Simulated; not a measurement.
# C3N2Tm2, RPBE: a self-consistent calculation at fixed positions

Program: an electronic-structure code (development build), plane waves with its own PAW datasets. The cell is a known structure type with other elements put in, then strained and with its atoms displaced. It was generated, and needn't be a real material.

## Input

Lengths are in Å, energies in eV and positions fractional. Keys for the starting density, mixing and convergence are left out.

```yaml
crystal:
  lattice:
    - [0.034663, 3.154553, -0.028252]
    - [5.48362, -1.516643, 0.027522]
    - [1.962007, 0.066547, -4.932567]
  atoms:
    - { symbol: C, position: [0.705167, 0.472464, 0.743599] }
    - { symbol: C, position: [0.252005, 0.487242, 0.257746] }
    - { symbol: C, position: [0.983863, 0.957955, 0.002617] }
    - { symbol: "N", position: [0.109641, 0.298183, 0.62486] }
    - { symbol: "N", position: [0.83541, 0.700753, 0.304962] }
    - { symbol: Tm, position: [0.415738, 0.733724, 0.849607] }
    - { symbol: Tm, position: [0.627271, 0.180876, 0.168581] }
kpoints:
  mp_grid: { grid: [6, 4, 4], shift: [0.5, 0.5, 0.0] }
magnetization:
  spin_polarized: false
scf:
  occupations: { method: fermi_dirac }
  lower_state_search: "off"
hamiltonian:
  pseudopotentials: { kind: paw }
  xc: rpbe
basis:
  ecutwfc: 420
```

## Result

- Free energy: -27362.7533 eV per cell, -3908.9648 eV per atom (its zero depends on the PAW datasets)
- Energy extrapolated to zero smearing: -27362.4828 eV per cell
- Valence electrons: 68
- k-points at the start of the run: 48
- Spin: not polarised

Electrons near each atom are the smooth valence density's integral over a sphere (radii in Å: C 1.06, N 1.02, Tm 1.40). The spheres may overlap, only waves up to 11 Å⁻¹ are summed, and the values aren't ionic charges.

| Atom | Electrons |
|---|---|
| C 1 | 3.50 |
| C 2 | 3.56 |
| C 3 | 3.78 |
| N 4 | 4.44 |
| N 5 | 4.54 |
| Tm 6 | 21.45 |
| Tm 7 | 21.21 |

Long-wave Fourier components of the smooth valence density, as its integral over the cell times exp(-iG·r), in electrons:

| h k l | d, Å | Re | Im |
|---|---|---|---|
| 0 1 0 | 5.116 | 0.28 | 1.73 |
| 0 0 1 | 4.937 | 19.8 | -2.15 |
| 0 1 1 | 4.465 | -16.0 | -3.26 |
| 0 1 -1 | 3.039 | 26.0 | 10.9 |
| 1 0 0 | 3.026 | -18.8 | 4.29 |
| 1 -1 0 | 3.002 | -15.1 | 9.35 |
| 1 0 1 | 2.738 | 2.38 | -0.27 |
| 0 2 1 | 2.714 | -19.3 | -9.82 |
| 1 -1 -1 | 2.675 | 5.19 | -2.26 |
| 0 1 2 | 2.633 | -25.9 | -5.19 |
| 0 2 0 | 2.558 | -22.5 | -12.1 |
| 0 0 2 | 2.468 | -15.3 | 0.32 |
| 1 -1 1 | 2.468 | -23.7 | 9.70 |
| 1 0 -1 | 2.446 | -26.0 | 2.87 |

This state isn't known to be the ground state.
